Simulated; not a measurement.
# Br4, r2SCAN: a self-consistent calculation at fixed positions

Program: an electronic-structure code (development build), plane waves with its own PAW datasets. The cell is a slab in vacuum. It was generated, and needn't be a real material.

## Input

Lengths are in Å, energies in eV and positions fractional. Keys for the starting density, mixing and convergence are left out.

```yaml
crystal:
  lattice:
    - [3.886767, 0.0, 0.0]
    - [1.372174, -3.848628, 0.0]
    - [0.0, 0.0, 19.166311]
  atoms:
    - { symbol: Br, position: [0.960474, 0.033036, 0.419339] }
    - { symbol: Br, position: [0.702106, 0.372466, 0.175157] }
    - { symbol: Br, position: [0.194432, 0.831628, 0.04796] }
    - { symbol: Br, position: [0.430865, 0.568946, 0.278149] }
kpoints:
  mp_grid: { grid: [5, 5, 1], shift: [0.5, 0.5, 0.0] }
magnetization:
  spin_polarized: false
scf:
  occupations: { method: fermi_dirac, width: 0.0185 }
  lower_state_search: "off"
hamiltonian:
  pseudopotentials: { kind: paw }
  xc: r2scan
basis:
  ecutwfc: 500
```

## Result

- Free energy: -11169.1637 eV per cell, -2792.2909 eV per atom (its zero depends on the PAW datasets)
- Energy extrapolated to zero smearing: -11169.1572 eV per cell
- Valence electrons: 28
- k-points at the start of the run: 13
- Spin: not polarised

Electrons near each atom are the smooth valence density's integral over a sphere (radii in Å: Br 1.40). The spheres may overlap, only waves up to 11 Å⁻¹ are summed, and the values aren't ionic charges.

| Atom | Electrons |
|---|---|
| Br 1 | 5.76 |
| Br 2 | 5.97 |
| Br 3 | 5.77 |
| Br 4 | 5.98 |

Long-wave Fourier components of the smooth valence density, as its integral over the cell times exp(-iG·r), in electrons:

| h k l | d, Å | Re | Im |
|---|---|---|---|
| 0 0 1 | 19.166 | 2.43 | -18.1 |
| 0 0 2 | 9.583 | -0.99 | -1.11 |
| 0 0 3 | 6.389 | 0.55 | -4.45 |
| 0 0 4 | 4.792 | 1.79 | 1.25 |
| 0 1 0 | 3.849 | -0.41 | 1.49 |
| 0 0 5 | 3.833 | 3.26 | -5.98 |
| 0 1 1 | 3.773 | -2.35 | 5.82 |
| 0 1 -1 | 3.773 | -1.86 | -0.89 |
| 1 0 0 | 3.661 | 0.52 | -0.66 |
| 1 0 1 | 3.596 | -0.89 | -0.31 |
| 1 0 -1 | 3.596 | -2.87 | -4.41 |
| 0 1 2 | 3.571 | 7.75 | 5.22 |
| 0 1 -2 | 3.571 | 7.95 | -0.56 |
| 1 0 2 | 3.420 | 6.65 | -0.87 |

This state isn't known to be the ground state.
